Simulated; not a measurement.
# B3Rh9La3, revPBE: a self-consistent calculation at fixed positions

Program: an electronic-structure code (development build), plane waves with its own PAW datasets. The cell is a slab in vacuum. It was generated, and needn't be a real material.

## Input

Lengths are in Å, energies in eV and positions fractional. Keys for the starting density, mixing and convergence are left out.

```yaml
crystal:
  lattice:
    - [5.952542, 0.0, 0.0]
    - [2.911167, -5.109079, 0.0]
    - [0.0, 0.0, 22.9896979]
  atoms:
    - { symbol: B, position: [0.252993, 0.260543, 0.42265323] }
    - { symbol: B, position: [0.909496, 0.928809, 0.5270246] }
    - { symbol: B, position: [0.580747, 0.591, 0.63026917] }
    - { symbol: Rh, position: [0.413695, 0.419499, 0.37079408], spin: 1.0 }
    - { symbol: Rh, position: [0.076738, 0.089737, 0.47230865], spin: -1.0 }
    - { symbol: Rh, position: [0.746282, 0.761068, 0.57773202], spin: 1.0 }
    - { symbol: Rh, position: [0.919419, 0.418334, 0.37034851], spin: -1.0 }
    - { symbol: Rh, position: [0.583001, 0.087685, 0.47502712], spin: 1.0 }
    - { symbol: Rh, position: [0.245846, 0.764999, 0.57924085], spin: -1.0 }
    - { symbol: Rh, position: [0.419347, 0.919025, 0.36973083], spin: 1.0 }
    - { symbol: Rh, position: [0.080562, 0.585413, 0.47539065], spin: -1.0 }
    - { symbol: Rh, position: [0.745225, 0.256862, 0.57974272], spin: 1.0 }
    - { symbol: La, position: [0.921784, 0.916476, 0.37003002] }
    - { symbol: La, position: [0.579583, 0.588576, 0.47498851] }
    - { symbol: La, position: [0.247165, 0.258447, 0.57858375] }
kpoints:
  mp_grid: { grid: [4, 4, 1], shift: [0.5, 0.0, 0.0] }
magnetization:
  spin_polarized: true
scf:
  occupations: { method: fermi_dirac }
hamiltonian:
  pseudopotentials: { kind: paw }
  xc: revpbe
efield:
  axis: 3
  dipole_correction: true
  amplitude: -0.008
basis:
  ecutwfc: 420
```

## Result

- Free energy: -76918.5135 eV per cell, -5127.9009 eV per atom (its zero depends on the PAW datasets)
- Energy extrapolated to zero smearing: -76918.2833 eV per cell
- Valence electrons: 195
- k-points at the start of the run: 8
- Spin: collinear, with every site's spin moment under 0.01 μB

Electrons near each atom are the smooth valence density's integral over a sphere (radii in Å: B 1.15, Rh 1.40, La 1.40). The spheres may overlap, only waves up to 11 Å⁻¹ are summed, and the values aren't ionic charges.

| Atom | Electrons |
|---|---|
| B 1 | 3.46 |
| B 2 | 3.45 |
| B 3 | 2.72 |
| Rh 4 | 16.30 |
| Rh 5 | 16.54 |
| Rh 6 | 16.47 |
| Rh 7 | 16.26 |
| Rh 8 | 16.57 |
| Rh 9 | 16.43 |
| Rh 10 | 16.24 |
| Rh 11 | 16.57 |
| Rh 12 | 16.47 |
| La 13 | 8.39 |
| La 14 | 8.48 |
| La 15 | 8.36 |

Long-wave Fourier components of the smooth valence density, as its integral over the cell times exp(-iG·r), in electrons:

| h k l | d, Å | Re | Im |
|---|---|---|---|
| 0 0 1 | 22.990 | -164 | -24.0 |
| 0 0 2 | 11.495 | 89.5 | 27.0 |
| 0 0 3 | 7.663 | -12.1 | -6.00 |
| 0 0 4 | 5.747 | -32.6 | -21.7 |
| 1 0 0 | 5.172 | 0.04 | 0.23 |
| 1 1 0 | 5.115 | -0.26 | 0.18 |
| 0 1 0 | 5.109 | 0.82 | -0.34 |
| 1 0 1 | 5.046 | -11.3 | 1.30 |
| 1 0 -1 | 5.046 | 6.43 | -2.49 |
| 1 1 1 | 4.993 | -2.24 | 6.34 |
| 1 1 -1 | 4.993 | 2.22 | -11.6 |
| 0 1 1 | 4.987 | -11.5 | 3.20 |
| 0 1 -1 | 4.987 | 5.47 | -2.86 |
| 1 0 2 | 4.716 | 22.0 | -0.83 |

This state isn't known to be the ground state.
